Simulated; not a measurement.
# C8Cl8O16Pb8, revPBE: a self-consistent calculation at fixed positions

Program: an electronic-structure code (development build), plane waves with its own PAW datasets. The cell is a slab in vacuum. It was generated, and needn't be a real material.

## Input

Lengths are in Å, energies in eV and positions fractional. Keys for the starting density, mixing and convergence are left out.

```yaml
crystal:
  lattice:
    - [4.193975, 0.0, 0.0]
    - [0.041928, -4.194785, 0.0]
    - [0.0, 0.0, 50.336344]
  atoms:
    - { symbol: C, position: [0.495511, 0.759295, 0.151313] }
    - { symbol: C, position: [0.632267, 0.882494, 0.34051] }
    - { symbol: C, position: [0.783016, 0.05013, 0.525198] }
    - { symbol: C, position: [0.91827, 0.154314, 0.712437] }
    - { symbol: C, position: [0.711503, 0.477934, 0.149079] }
    - { symbol: C, position: [0.889086, 0.62995, 0.338223] }
    - { symbol: C, position: [0.03119, 0.782927, 0.527675] }
    - { symbol: C, position: [0.17454, 0.928554, 0.714382] }
    - { symbol: Cl, position: [0.304287, 0.294163, 0.03567] }
    - { symbol: Cl, position: [0.464914, 0.440468, 0.223973] }
    - { symbol: Cl, position: [0.549187, 0.601177, 0.408623] }
    - { symbol: Cl, position: [0.716825, 0.718573, 0.594841] }
    - { symbol: Cl, position: [0.80734, 0.788484, 0.080221] }
    - { symbol: Cl, position: [0.946542, 0.918968, 0.265037] }
    - { symbol: Cl, position: [0.065447, 0.082761, 0.451135] }
    - { symbol: Cl, position: [0.217135, 0.221525, 0.640444] }
    - { symbol: O, position: [0.45226, 0.936072, 0.168625] }
    - { symbol: O, position: [0.588696, 0.076368, 0.360422] }
    - { symbol: O, position: [0.76794, 0.235305, 0.545198] }
    - { symbol: O, position: [0.868688, 0.34053, 0.731423] }
    - { symbol: O, position: [0.328325, 0.763943, 0.127763] }
    - { symbol: O, position: [0.465427, 0.891964, 0.31992] }
    - { symbol: O, position: [0.556932, 0.043366, 0.505258] }
    - { symbol: O, position: [0.725391, 0.147124, 0.690344] }
    - { symbol: O, position: [0.785665, 0.265427, 0.129439] }
    - { symbol: O, position: [0.885946, 0.446323, 0.316563] }
    - { symbol: O, position: [0.06702, 0.60504, 0.503304] }
    - { symbol: O, position: [0.164486, 0.731613, 0.69086] }
    - { symbol: O, position: [0.919832, 0.446544, 0.17362] }
    - { symbol: O, position: [0.058318, 0.623386, 0.356884] }
    - { symbol: O, position: [0.211138, 0.761168, 0.544353] }
    - { symbol: O, position: [0.329322, 0.866569, 0.731597] }
    - { symbol: Pb, position: [0.781559, 0.759168, 0.012685] }
    - { symbol: Pb, position: [0.921084, 0.901028, 0.202225] }
    - { symbol: Pb, position: [0.10301, 0.071943, 0.39] }
    - { symbol: Pb, position: [0.158437, 0.175421, 0.575669] }
    - { symbol: Pb, position: [0.302763, 0.290854, 0.0991] }
    - { symbol: Pb, position: [0.424871, 0.425977, 0.284515] }
    - { symbol: Pb, position: [0.564911, 0.607956, 0.47202] }
    - { symbol: Pb, position: [0.718266, 0.732392, 0.658341] }
kpoints:
  mp_grid: { grid: [4, 4, 1], shift: [0.5, 0.5, 0.0] }
magnetization:
  spin_polarized: false
scf:
  occupations: { method: fermi_dirac, width: 0.0721 }
  lower_state_search: "off"
hamiltonian:
  pseudopotentials: { kind: paw }
  xc: revpbe
basis:
  ecutwfc: 420
```

## Result

- Free energy: -115108.0162 eV per cell, -2877.7004 eV per atom (its zero depends on the PAW datasets)
- Energy extrapolated to zero smearing: -115107.8976 eV per cell
- Valence electrons: 296
- k-points at the start of the run: 8
- Spin: not polarised

Electrons near each atom are the smooth valence density's integral over a sphere (radii in Å: C 1.06, Cl 1.28, O 0.95, Pb 1.40). The spheres may overlap, only waves up to 11 Å⁻¹ are summed, and the values aren't ionic charges.

| Atom | Electrons |
|---|---|
| C 1 | 5.73 |
| C 2 | 5.52 |
| C 3 | 5.12 |
| C 4 | 5.36 |
| C 5 | 4.51 |
| C 6 | 5.74 |
| C 7 | 5.65 |
| C 8 | 5.88 |
| Cl 9 | 6.14 |
| Cl 10 | 6.21 |
| Cl 11 | 6.22 |
| Cl 12 | 6.22 |
| Cl 13 | 6.20 |
| Cl 14 | 6.21 |
| Cl 15 | 6.21 |
| Cl 16 | 6.21 |
| O 17 | 6.11 |
| O 18 | 5.89 |
| O 19 | 5.95 |
| O 20 | 5.82 |
| O 21 | 5.81 |
| O 22 | 5.96 |
| O 23 | 5.76 |
| O 24 | 5.77 |
| O 25 | 5.77 |
| O 26 | 5.85 |
| O 27 | 5.71 |
| O 28 | 5.68 |
| O 29 | 5.64 |
| O 30 | 6.09 |
| O 31 | 6.18 |
| O 32 | 6.11 |
| Pb 33 | 11.75 |
| Pb 34 | 11.76 |
| Pb 35 | 11.76 |
| Pb 36 | 11.86 |
| Pb 37 | 11.76 |
| Pb 38 | 11.71 |
| Pb 39 | 11.73 |
| Pb 40 | 11.76 |

Long-wave Fourier components of the smooth valence density, as its integral over the cell times exp(-iG·r), in electrons:

| h k l | d, Å | Re | Im |
|---|---|---|---|
| 0 0 1 | 50.336 | -64.6 | -61.6 |
| 0 0 2 | 25.168 | -2.92 | -61.1 |
| 0 0 3 | 16.779 | 16.5 | -22.1 |
| 0 0 4 | 12.584 | -1.37 | 0.84 |
| 0 0 5 | 10.067 | -27.8 | 22.7 |
| 0 0 6 | 8.389 | 28.7 | -28.8 |
| 0 0 7 | 7.191 | 17.5 | 2.07 |
| 0 0 8 | 6.292 | 2.38 | 0.74 |
| 0 0 9 | 5.593 | 4.43 | -10.6 |
| 0 0 10 | 5.034 | 15.7 | -0.03 |
| 0 0 11 | 4.576 | 19.8 | -33.6 |
| 0 1 0 | 4.195 | 11.1 | 18.0 |
| 0 0 12 | 4.195 | 0.13 | -0.06 |
| 1 0 0 | 4.194 | 6.57 | 11.8 |

This state isn't known to be the ground state.
